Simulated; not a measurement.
# Ru3AuB2, PBE: a self-consistent calculation at fixed positions

Program: an electronic-structure code (development build), plane waves with its own PAW datasets. The cell is a known structure type with other elements put in, then strained and with its atoms displaced. It was generated, and needn't be a real material.

## Input

Lengths are in Å, energies in eV and positions fractional. Keys for the starting density, mixing and convergence are left out.

```yaml
crystal:
  lattice:
    - [2.734174, 4.500468, -0.046118]
    - [-2.902958, 4.597916, -0.020422]
    - [-0.014249, -0.021303, 2.95762]
  atoms:
    - { symbol: Ru, position: [0.53765, 0.475985, 0.496963] }
    - { symbol: Ru, position: [0.468444, 0.066874, 0.580335] }
    - { symbol: Ru, position: [0.047313, 0.494327, 0.529829] }
    - { symbol: Au, position: [0.079697, 0.940183, 0.10633] }
    - { symbol: B, position: [0.308184, 0.343162, 0.960658] }
    - { symbol: B, position: [0.69561, 0.651971, 0.0275] }
kpoints:
  mp_grid: { grid: [4, 4, 6], shift: [0.5, 0.0, 0.0] }
magnetization:
  spin_polarized: false
scf:
  occupations: { method: gaussian, width: 0.1942 }
  lower_state_search: "off"
hamiltonian:
  pseudopotentials: { kind: paw }
  xc: pbe
basis:
  ecutwfc: 420
```

## Result

- Free energy: -31092.9304 eV per cell, -5182.1551 eV per atom (its zero depends on the PAW datasets)
- Energy extrapolated to zero smearing: -31092.8670 eV per cell
- Valence electrons: 73
- k-points at the start of the run: 48
- Spin: not polarised

Electrons near each atom are the smooth valence density's integral over a sphere (radii in Å: Ru 1.40, Au 1.40, B 1.15). The spheres may overlap, only waves up to 11 Å⁻¹ are summed, and the values aren't ionic charges.

| Atom | Electrons |
|---|---|
| Ru 1 | 15.61 |
| Ru 2 | 15.76 |
| Ru 3 | 15.97 |
| Au 4 | 17.77 |
| B 5 | 4.38 |
| B 6 | 2.96 |

Long-wave Fourier components of the smooth valence density, as its integral over the cell times exp(-iG·r), in electrons:

| h k l | d, Å | Re | Im |
|---|---|---|---|
| 0 1 0 | 4.868 | -2.00 | -2.13 |
| 1 0 0 | 4.714 | -0.76 | -10.7 |
| 1 1 0 | 4.547 | 0.69 | 3.11 |
| 0 0 1 | 2.957 | -15.4 | -0.79 |
| 1 -1 0 | 2.817 | 1.88 | -14.3 |
| 1 2 0 | 2.710 | 5.45 | 5.55 |
| 2 1 0 | 2.630 | 3.75 | 1.02 |
| 0 1 1 | 2.528 | 19.8 | 3.61 |
| 0 1 -1 | 2.527 | 11.2 | 10.7 |
| 1 0 -1 | 2.523 | 14.4 | 5.74 |
| 1 1 -1 | 2.496 | 15.2 | 7.62 |
| 1 0 1 | 2.487 | 11.8 | -9.33 |
| 1 1 1 | 2.462 | 10.3 | -15.0 |
| 0 2 0 | 2.434 | 26.3 | 3.46 |

This state isn't known to be the ground state.
